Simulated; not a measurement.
# Cr2Cl4, PBE: a self-consistent calculation at fixed positions

Program: an electronic-structure code (development build), plane waves with its own PAW datasets. The cell matches entry 9009085 of the Crystallography Open Database, at 1.008 times its volume per atom.

## Input

Lengths are in Å, energies in eV and positions fractional. Keys for the starting density, mixing and convergence are left out.

```yaml
crystal:
  lattice:
    - [5.98952299, 0.0, 0.0]
    - [0.0, 6.64121196, 0.0]
    - [0.0, 0.0, 3.4970633]
  atoms:
    - { symbol: Cr, position: [0.0, 0.0, 0.0], spin: -0.22, spin_axis: [0.0, 0.0, 1.0] }
    - { symbol: Cr, position: [0.5, 0.5, 0.5], spin: 0.22, spin_axis: [0.0, 0.0, 1.0] }
    - { symbol: Cl, position: [0.278, 0.362, 0.0] }
    - { symbol: Cl, position: [0.722, 0.638, 0.0] }
    - { symbol: Cl, position: [0.778, 0.138, 0.5] }
    - { symbol: Cl, position: [0.222, 0.862, 0.5] }
kpoints:
  mp_grid: { grid: [3, 3, 5], shift: [0.0, 0.5, 0.5] }
magnetization:
  noncollinear: true
  spin_orbit: false
scf:
  occupations: { method: fermi_dirac }
hamiltonian:
  pseudopotentials: { kind: paw }
  xc: pbe
basis:
  ecutwfc: 420
```

## Result

- Free energy: -11079.0959 eV per cell, -1846.5160 eV per atom (its zero depends on the PAW datasets)
- Valence electrons: 56
- Spin: spinor wavefunctions
- Total spin moment of the cell: about (0.0, 0.0, 8.0) μB

Electrons near each atom are the smooth valence density's integral over a sphere (radii in Å: Cr 1.40, Cl 1.28). The spheres may overlap, only waves up to 11 Å⁻¹ are summed, and the values aren't ionic charges. The spin moments are the program's own, under a smooth weight round each atom that overlaps its neighbours', so an atom can show some of a neighbour's spin and they needn't add up to the total.

| Atom | Electrons | Spin moment (x, y, z), μB |
|---|---|---|
| Cr 1 | 13.10 | 0.00, 0.00, 3.33 |
| Cr 2 | 13.10 | 0.00, 0.00, 3.33 |
| Cl 3 | 6.27 | 0.00, 0.00, 0.08 |
| Cl 4 | 6.27 | 0.00, 0.00, 0.08 |
| Cl 5 | 6.27 | 0.00, 0.00, 0.08 |
| Cl 6 | 6.27 | 0.00, 0.00, 0.08 |

Long-wave Fourier components of the smooth valence density, as its integral over the cell times exp(-iG·r), in electrons:

| h k l | d, Å | Re | Im |
|---|---|---|---|
| 1 1 0 | 4.448 | 24.8 | 0.00 |
| 1 -1 0 | 4.448 | 24.8 | 0.00 |
| 0 2 0 | 3.321 | 17.4 | 0.00 |
| 0 1 1 | 3.094 | 9.55 | 0.00 |
| 0 1 -1 | 3.094 | 9.55 | 0.00 |
| 1 0 1 | 3.020 | 16.2 | 0.00 |
| 1 0 -1 | 3.020 | 16.2 | 0.00 |
| 2 0 0 | 2.995 | 5.72 | 0.00 |
| 1 2 0 | 2.904 | 12.9 | 0.00 |
| 1 -2 0 | 2.904 | -12.9 | 0.00 |
| 1 1 1 | 2.749 | -9.20 | 0.00 |
| 1 1 -1 | 2.749 | -9.20 | 0.00 |
| 1 -1 1 | 2.749 | 9.20 | 0.00 |
| 1 -1 -1 | 2.749 | 9.20 | 0.00 |

This state isn't known to be the ground state.
